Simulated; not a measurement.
# Ti4Ir2B4, r2SCAN: a self-consistent calculation at fixed positions

Program: an electronic-structure code (development build), plane waves with its own PAW datasets. The cell is a known structure type with other elements put in, then strained and with its atoms displaced. It was generated, and needn't be a real material.

## Input

Lengths are in Å, energies in eV and positions fractional. Keys for the starting density, mixing and convergence are left out.

```yaml
crystal:
  lattice:
    - [5.948896, 0.001182, -0.001179]
    - [0.001182, 5.945311, 0.0016]
    - [-0.000638, 0.000865, 3.215232]
  atoms:
    - { symbol: Ti, position: [0.194985, 0.678191, 0.535035] }
    - { symbol: Ti, position: [0.296584, 0.183498, 0.50278] }
    - { symbol: Ti, position: [0.824005, 0.286818, 0.521237] }
    - { symbol: Ti, position: [0.679296, 0.823524, 0.467985] }
    - { symbol: Ir, position: [0.018455, 0.998882, 0.995268] }
    - { symbol: Ir, position: [0.492546, 0.497034, 0.001344] }
    - { symbol: B, position: [0.38246, 0.895205, 0.997242] }
    - { symbol: B, position: [0.100205, 0.409587, 0.019799] }
    - { symbol: B, position: [0.586234, 0.103931, 0.996704] }
    - { symbol: B, position: [0.893641, 0.613215, 0.057626] }
kpoints:
  mp_grid: { grid: [3, 3, 6], shift: [0.5, 0.0, 0.5] }
magnetization:
  spin_polarized: false
scf:
  occupations: { method: fermi_dirac, width: 0.0115 }
  lower_state_search: "off"
hamiltonian:
  pseudopotentials: { kind: paw }
  xc: r2scan
basis:
  ecutwfc: 500
```

## Result

- Free energy: -34549.6300 eV per cell, -3454.9630 eV per atom (its zero depends on the PAW datasets)
- Energy extrapolated to zero smearing: -34549.6287 eV per cell
- Valence electrons: 94
- k-points at the start of the run: 27
- Spin: not polarised

Electrons near each atom are the smooth valence density's integral over a sphere (radii in Å: Ti 1.40, Ir 1.40, B 1.15). The spheres may overlap, only waves up to 11 Å⁻¹ are summed, and the values aren't ionic charges.

| Atom | Electrons |
|---|---|
| Ti 1 | 11.37 |
| Ti 2 | 11.36 |
| Ti 3 | 11.18 |
| Ti 4 | 11.21 |
| Ir 5 | 16.34 |
| Ir 6 | 16.19 |
| B 7 | 3.17 |
| B 8 | 3.11 |
| B 9 | 3.05 |
| B 10 | 3.01 |

Long-wave Fourier components of the smooth valence density, as its integral over the cell times exp(-iG·r), in electrons:

| h k l | d, Å | Re | Im |
|---|---|---|---|
| 1 0 0 | 5.949 | 0.61 | -3.78 |
| 0 1 0 | 5.945 | 1.90 | -0.83 |
| 1 1 0 | 4.206 | 15.5 | -0.75 |
| 1 -1 0 | 4.204 | 14.9 | 2.60 |
| 0 0 1 | 3.215 | -3.22 | 0.84 |
| 2 0 0 | 2.974 | 0.55 | -1.63 |
| 0 2 0 | 2.973 | 1.17 | -1.70 |
| 1 0 -1 | 2.829 | -2.83 | -2.32 |
| 0 1 1 | 2.829 | -0.15 | 0.29 |
| 1 0 1 | 2.828 | 1.64 | 0.31 |
| 0 1 -1 | 2.828 | -2.39 | 1.41 |
| 2 1 0 | 2.660 | 12.9 | -2.69 |
| 2 -1 0 | 2.660 | -15.2 | -3.03 |
| 1 2 0 | 2.660 | -15.1 | -3.87 |

This state isn't known to be the ground state.
